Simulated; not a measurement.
# BrLaO4Bi2, r2SCAN: a self-consistent calculation at fixed positions

Program: an electronic-structure code (development build), plane waves with its own PAW datasets. The cell is a known structure type with other elements put in, at an estimated volume, with no exact symmetry. It was generated, and needn't be a real material.

## Input

Lengths are in Å, energies in eV and positions fractional. Keys for the starting density, mixing and convergence are left out.

```yaml
crystal:
  lattice:
    - [3.71124835, -0.01938504, 0.13232964]
    - [-0.01938504, 3.76572835, -0.03535303]
    - [0.31283021, -0.08357537, 9.22556838]
  atoms:
    - { symbol: Br, position: [0.981653, 0.011241, 0.492528] }
    - { symbol: La, position: [0.016291, 0.984412, 0.998641] }
    - { symbol: O, position: [0.502942, 0.978658, 0.857819] }
    - { symbol: O, position: [0.027915, 0.499936, 0.849822] }
    - { symbol: O, position: [0.47964, 0.990859, 0.144529] }
    - { symbol: O, position: [0.024975, 0.524904, 0.140116] }
    - { symbol: Bi, position: [0.527364, 0.504892, 0.729747] }
    - { symbol: Bi, position: [0.475902, 0.502348, 0.264332] }
kpoints:
  mp_grid: { grid: [5, 5, 2], shift: [0.0, 0.0, 0.0] }
magnetization:
  spin_polarized: false
scf:
  occupations: { method: fermi_dirac, width: 0.1415 }
  lower_state_search: "off"
hamiltonian:
  pseudopotentials: { kind: paw }
  xc: r2scan
basis:
  ecutwfc: 500
```

## Result

- Free energy: -36157.8446 eV per cell, -4519.7306 eV per atom (its zero depends on the PAW datasets)
- Energy extrapolated to zero smearing: -36157.8445 eV per cell
- Valence electrons: 72
- k-points at the start of the run: 26
- Spin: not polarised

Electrons near each atom are the smooth valence density's integral over a sphere (radii in Å: Br 1.40, La 1.40, O 0.95, Bi 1.40). The spheres may overlap, only waves up to 11 Å⁻¹ are summed, and the values aren't ionic charges.

| Atom | Electrons |
|---|---|
| Br 1 | 6.14 |
| La 2 | 8.75 |
| O 3 | 5.85 |
| O 4 | 5.84 |
| O 5 | 5.84 |
| O 6 | 5.85 |
| Bi 7 | 12.85 |
| Bi 8 | 12.86 |

Long-wave Fourier components of the smooth valence density, as its integral over the cell times exp(-iG·r), in electrons:

| h k l | d, Å | Re | Im |
|---|---|---|---|
| 0 0 1 | 9.207 | 14.8 | -0.11 |
| 0 0 2 | 4.604 | -14.6 | -0.34 |
| 0 1 0 | 3.765 | -9.30 | 2.44 |
| 1 0 0 | 3.704 | -9.14 | -2.12 |
| 1 0 1 | 3.522 | 0.15 | -2.24 |
| 0 1 -1 | 3.507 | 3.59 | 2.21 |
| 0 1 1 | 3.463 | 3.88 | 1.39 |
| 1 0 -1 | 3.357 | 6.59 | -2.45 |
| 0 0 3 | 3.069 | -10.3 | -0.64 |
| 1 0 2 | 2.989 | 21.8 | 0.92 |
| 0 1 -2 | 2.940 | 21.6 | -1.43 |
| 0 1 2 | 2.889 | 21.8 | 0.50 |
| 1 0 -2 | 2.793 | 20.0 | -0.34 |
| 1 -1 0 | 2.653 | 2.27 | 0.99 |

This state isn't known to be the ground state.
